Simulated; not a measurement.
# F4Ba2Pb, r2SCAN: a self-consistent calculation at fixed positions

Program: an electronic-structure code (development build), plane waves with its own PAW datasets. The cell is a known structure type with other elements put in, at an estimated volume. It was generated, and needn't be a real material.

## Input

Lengths are in Å, energies in eV and positions fractional. Keys for the starting density, mixing and convergence are left out.

```yaml
crystal:
  lattice:
    - [0.0, 4.445875, 0.0]
    - [4.445875, 0.0, 0.0]
    - [2.222938, 2.222938, -6.882]
  atoms:
    - { symbol: F, position: [0.0, 0.5, 0.0] }
    - { symbol: F, position: [0.5, 0.0, 0.0] }
    - { symbol: Ba, position: [0.355, 0.355, 0.29] }
    - { symbol: Ba, position: [0.645, 0.645, 0.71] }
    - { symbol: Pb, position: [0.0, 0.0, 0.0] }
    - { symbol: F, position: [0.155, 0.155, 0.69] }
    - { symbol: F, position: [0.845, 0.845, 0.31] }
kpoints:
  mp_grid: { grid: [4, 4, 3], shift: [0.0, 0.0, 0.0] }
magnetization:
  spin_polarized: false
scf:
  occupations: { method: fermi_dirac }
  lower_state_search: "off"
hamiltonian:
  pseudopotentials: { kind: paw }
  xc: r2scan
basis:
  ecutwfc: 500
```

## Result

- Free energy: -27092.9697 eV per cell, -3870.4242 eV per atom (its zero depends on the PAW datasets)
- Energy extrapolated to zero smearing: -27092.8800 eV per cell
- Valence electrons: 62
- k-points at the start of the run: 17
- Spin: not polarised

Electrons near each atom are the smooth valence density's integral over a sphere (radii in Å: F 0.96, Ba 1.40, Pb 1.40). The spheres may overlap, only waves up to 11 Å⁻¹ are summed, and the values aren't ionic charges.

| Atom | Electrons |
|---|---|
| F 1 | 6.79 |
| F 2 | 6.79 |
| Ba 3 | 7.38 |
| Ba 4 | 7.38 |
| Pb 5 | 12.32 |
| F 6 | 6.75 |
| F 7 | 6.75 |

Long-wave Fourier components of the smooth valence density, as its integral over the cell times exp(-iG·r), in electrons:

| h k l | d, Å | Re | Im |
|---|---|---|---|
| 0 0 1 | 6.882 | 16.5 | 0.00 |
| 0 1 0 | 4.231 | 10.2 | 0.00 |
| 0 1 1 | 4.231 | 10.2 | 0.00 |
| 1 0 0 | 4.231 | 10.2 | 0.00 |
| 1 0 1 | 4.231 | 10.2 | 0.00 |
| 0 0 2 | 3.441 | 4.25 | 0.00 |
| 0 1 2 | 3.193 | 3.86 | 0.00 |
| 1 0 2 | 3.193 | 3.86 | 0.00 |
| 0 1 -1 | 3.193 | 3.86 | 0.00 |
| 1 0 -1 | 3.193 | 3.86 | 0.00 |
| 1 -1 0 | 3.144 | 15.1 | 0.00 |
| 1 1 1 | 3.144 | 15.2 | 0.00 |
| 1 1 2 | 2.860 | -8.96 | 0.00 |
| 1 -1 1 | 2.860 | -8.96 | 0.00 |

This state isn't known to be the ground state.
